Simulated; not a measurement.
# Sn2S2Ni3, r2SCAN +U: a self-consistent calculation at fixed positions

Program: an electronic-structure code (development build), plane waves with its own PAW datasets. The cell is strained, with displaced atoms. It was generated, and needn't be a real material.

## Input

Lengths are in Å, energies in eV and positions fractional. Keys for the starting density, mixing and convergence are left out.

```yaml
crystal:
  lattice:
    - [2.732999, 1.532842, 4.282372]
    - [-2.735232, 1.528438, 4.285338]
    - [-0.00493, -3.197561, 4.332724]
  atoms:
    - { symbol: Sn, position: [0.49764, 0.489767, 0.515394] }
    - { symbol: S, position: [0.218653, 0.217455, 0.221361] }
    - { symbol: S, position: [0.780808, 0.795058, 0.766798] }
    - { symbol: Ni, position: [0.502552, 0.51569, 0.996106], spin: 2.0 }
    - { symbol: Ni, position: [0.023503, 0.505946, 0.495742], spin: -2.0 }
    - { symbol: Ni, position: [0.497961, 0.001013, 0.513629], spin: 2.0 }
    - { symbol: Sn, position: [0.009287, 0.991754, 0.004776] }
kpoints:
  mp_grid: { grid: [4, 4, 4], shift: [0.0, 0.0, 0.0] }
magnetization:
  spin_polarized: true
scf:
  occupations: { method: tetrahedron }
hamiltonian:
  pseudopotentials: { kind: paw }
  xc: r2scan
  hubbard:
    projectors: all-electron-ortho-atomic
    sites: [{ species: Ni, l: d, u_eff: 3.44 }]
basis:
  ecutwfc: 500
```

## Result

- Free energy: -31422.8071 eV per cell, -4488.9724 eV per atom (its zero depends on the PAW datasets)
- Valence electrons: 94
- k-points at the start of the run: 36
- Spin: collinear
- Total spin moment of the cell: about 0.2 μB

Electrons near each atom are the smooth valence density's integral over a sphere (radii in Å: Sn 1.40, S 1.32, Ni 1.38). The spheres may overlap, only waves up to 11 Å⁻¹ are summed, and the values aren't ionic charges. The spin moments are the program's own, from other spheres that don't overlap.

| Atom | Electrons | Spin moment, μB |
|---|---|---|
| Sn 1 | 12.24 | 0.00 |
| S 2 | 5.56 | 0.00 |
| S 3 | 5.75 | 0.00 |
| Ni 4 | 18.15 | 0.30 |
| Ni 5 | 18.16 | -0.28 |
| Ni 6 | 18.24 | 0.23 |
| Sn 7 | 12.22 | 0.00 |

Long-wave Fourier components of the smooth valence density, as the integral over the cell of the density times exp(-iG·r), in electrons:

| h k l | d, Å | Re | Im |
|---|---|---|---|
| 0 0 1 | 4.469 | -14.5 | 2.05 |
| 1 0 0 | 4.430 | -14.3 | -3.04 |
| 0 1 0 | 4.427 | -13.6 | 1.83 |
| 1 1 1 | 4.299 | 42.1 | -5.31 |
| 0 1 1 | 3.839 | -2.24 | 2.26 |
| 1 0 1 | 3.832 | -2.46 | -1.31 |
| 1 1 0 | 3.775 | -2.06 | 1.88 |
| 1 -1 0 | 2.734 | 6.16 | 1.29 |
| 1 0 -1 | 2.732 | 6.29 | 4.58 |
| 0 1 -1 | 2.729 | 6.12 | 1.20 |
| 1 1 2 | 2.690 | 5.07 | 1.83 |
| 1 2 1 | 2.653 | 4.82 | 4.19 |
| 2 1 1 | 2.651 | 3.99 | -2.37 |
| 1 -1 -1 | 2.334 | 35.8 | -0.51 |

This state isn't known to be the ground state.
